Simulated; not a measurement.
# Os4Se8, a composed functional: a self-consistent calculation at fixed positions

Program: an electronic-structure code (development build), plane waves with its own PAW datasets. The cell is a crystal's, with a point defect. It was generated, and needn't be a real material. It carries a charge of -1 e.

## Input

Lengths are in Å, energies in eV and positions fractional. Keys for the starting density, mixing and convergence are left out.

```yaml
crystal:
  lattice:
    - [6.14851, -0.047842, 0.158385]
    - [-0.047842, 6.036731, 0.00028]
    - [0.158385, 0.00028, 5.904667]
  atoms:
    - { symbol: Os, position: [0.987914, 0.004203, 0.036514] }
    - { symbol: Se, position: [0.508571, 0.007964, 0.564483] }
    - { symbol: Os, position: [0.468259, 0.52835, 0.002276] }
    - { symbol: Os, position: [0.95781, 0.480396, 0.515448] }
    - { symbol: Se, position: [0.355302, 0.365324, 0.406043] }
    - { symbol: Se, position: [0.093968, 0.622776, 0.875441] }
    - { symbol: Se, position: [0.900987, 0.109215, 0.633565] }
    - { symbol: Se, position: [0.578855, 0.912729, 0.127825] }
    - { symbol: Se, position: [0.654799, 0.615769, 0.632021] }
    - { symbol: Se, position: [0.863915, 0.379368, 0.161499] }
    - { symbol: Os, position: [0.11937, 0.852586, 0.390256] }
    - { symbol: Se, position: [0.394524, 0.05774, 0.901463] }
kpoints:
  mp_grid: { grid: [3, 3, 3], shift: [0.0, 0.5, 0.0] }
magnetization:
  spin_polarized: false
scf:
  occupations: { method: fermi_dirac }
  lower_state_search: "off"
hamiltonian:
  pseudopotentials: { kind: paw }
  xc: { exchange: r2scan, correlation: pbesol }
total_charge: -1
basis:
  ecutwfc: 500
```

## Result

- Free energy: -89490.2005 eV per cell, -7457.5167 eV per atom (its zero depends on the PAW datasets)
- Energy extrapolated to zero smearing: -89490.0983 eV per cell
- Valence electrons: 193
- k-points at the start of the run: 14
- Spin: not polarised

Electrons near each atom are the smooth valence density's integral over a sphere (radii in Å: Os 1.40, Se 1.40). The spheres may overlap, only waves up to 11 Å⁻¹ are summed, and the values aren't ionic charges.

| Atom | Electrons |
|---|---|
| Os 1 | 15.04 |
| Se 2 | 15.60 |
| Os 3 | 14.82 |
| Os 4 | 15.63 |
| Se 5 | 15.17 |
| Se 6 | 15.33 |
| Se 7 | 15.50 |
| Se 8 | 15.70 |
| Se 9 | 15.69 |
| Se 10 | 15.44 |
| Os 11 | 14.90 |
| Se 12 | 15.94 |

Long-wave Fourier components of the smooth valence density, as the integral over the cell of the density times exp(-iG·r), in electrons:

| h k l | d, Å | Re | Im |
|---|---|---|---|
| 1 0 0 | 6.141 | 1.68 | 3.01 |
| 0 1 0 | 6.036 | 4.76 | 2.92 |
| 0 0 1 | 5.899 | -2.20 | 3.99 |
| 1 0 1 | 4.370 | -8.61 | -7.52 |
| 1 -1 0 | 4.339 | -12.8 | -1.19 |
| 1 1 0 | 4.271 | -6.63 | -5.95 |
| 0 1 1 | 4.220 | 1.46 | 9.27 |
| 0 1 -1 | 4.217 | 12.8 | 4.48 |
| 1 0 -1 | 4.147 | -3.48 | -2.34 |
| 1 -1 1 | 3.558 | 0.24 | 4.14 |
| 1 1 1 | 3.522 | 9.56 | -6.36 |
| 1 -1 -1 | 3.436 | -3.09 | 5.55 |
| 1 1 -1 | 3.400 | 8.67 | 5.28 |
| 2 0 0 | 3.071 | 45.8 | 12.5 |

This state isn't known to be the ground state.
